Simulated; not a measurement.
# Mn2Ti2O6Co, PBE +U: a self-consistent calculation at fixed positions

Program: an electronic-structure code (development build), plane waves with its own PAW datasets. The cell is a crystal's, with a point defect. It was generated, and needn't be a real material.

## Input

Lengths are in Å, energies in eV and positions fractional. Keys for the starting density, mixing and convergence are left out.

```yaml
crystal:
  lattice:
    - [2.617737, 4.709847, -0.099973]
    - [-2.789608, 4.809077, 0.032672]
    - [-2.848695, 1.602008, 4.821738]
  atoms:
    - { symbol: Mn, position: [0.278453, 0.445258, 0.834412] }
    - { symbol: Mn, position: [0.766329, 0.453079, 0.326438] }
    - { symbol: Ti, position: [0.004539, 0.990633, 0.000978] }
    - { symbol: Ti, position: [0.495704, 0.007688, 0.501246] }
    - { symbol: O, position: [0.121238, 0.161867, 0.182646] }
    - { symbol: O, position: [0.716161, 0.938726, 0.182498] }
    - { symbol: O, position: [0.345889, 0.54049, 0.188807] }
    - { symbol: O, position: [0.218203, 0.156376, 0.681649] }
    - { symbol: O, position: [0.845681, 0.934739, 0.688032] }
    - { symbol: O, position: [0.62117, 0.532009, 0.691919] }
    - { symbol: Co, position: [0.370372, 0.517305, 0.47924] }
kpoints:
  mp_grid: { grid: [4, 5, 4], shift: [0.5, 0.5, 0.5] }
magnetization:
  spin_polarized: false
scf:
  occupations: { method: cold, width: 0.0178 }
  lower_state_search: "off"
hamiltonian:
  pseudopotentials: { kind: paw }
  xc: pbe
  hubbard:
    projectors: all-electron-ortho-atomic
    sites:
      - { species: Co, l: d, u_eff: 5.33 }
      - { species: Mn, l: d, u_eff: 2.79 }
      - { species: Ti, l: d, u_eff: 2.1 }
total_charge: -1
basis:
  ecutwfc: 420
```

## Result

- Free energy: -21303.1058 eV per cell, -1936.6460 eV per atom (its zero depends on the PAW datasets)
- Energy extrapolated to zero smearing: -21303.1058 eV per cell
- Valence electrons: 108
- k-points at the start of the run: 40
- Spin: not polarised

Electrons near each atom are the smooth valence density's integral over a sphere (radii in Å: Mn 1.40, Ti 1.40, O 0.95, Co 1.39). The spheres may overlap, only waves up to 11 Å⁻¹ are summed, and the values aren't ionic charges.

| Atom | Electrons |
|---|---|
| Mn 1 | 14.66 |
| Mn 2 | 14.37 |
| Ti 3 | 11.64 |
| Ti 4 | 11.56 |
| O 5 | 5.66 |
| O 6 | 5.66 |
| O 7 | 5.96 |
| O 8 | 5.68 |
| O 9 | 5.69 |
| O 10 | 5.74 |
| Co 11 | 18.66 |

Eigenvalues of the Hubbard occupation matrices (for one spin):

- Mn 1 3d: 0.12 0.15 0.75 0.92 0.97
- Mn 2 3d: 0.10 0.11 0.77 0.96 0.97
- Ti 3 3d: 0.17 0.17 0.26 0.27 0.33
- Ti 4 3d: 0.17 0.17 0.24 0.28 0.33
- Co 11 3d: 0.43 0.80 0.86 0.94 0.96

Long-wave Fourier components of the smooth valence density, as its integral over the cell times exp(-iG·r), in electrons:

| h k l | d, Å | Re | Im |
|---|---|---|---|
| 0 0 1 | 4.762 | -14.1 | -2.13 |
| 0 1 1 | 4.576 | 14.9 | 1.41 |
| 1 1 0 | 4.534 | 11.8 | 9.87 |
| 1 0 0 | 4.336 | -11.0 | -11.0 |
| 1 0 -1 | 3.973 | 10.9 | -1.45 |
| 1 1 1 | 3.931 | -10.1 | -0.70 |
| 0 1 0 | 3.904 | -14.4 | -8.10 |
| 0 1 2 | 2.910 | 13.1 | -17.7 |
| 1 1 -1 | 2.878 | 14.9 | 7.66 |
| 1 2 1 | 2.780 | 31.5 | 8.59 |
| 1 0 1 | 2.761 | 31.8 | -3.18 |
| 1 -1 -1 | 2.700 | 12.7 | -7.82 |
| 2 1 0 | 2.691 | 20.5 | -11.3 |
| 1 0 -2 | 2.486 | -9.29 | -6.49 |

This state isn't known to be the ground state.
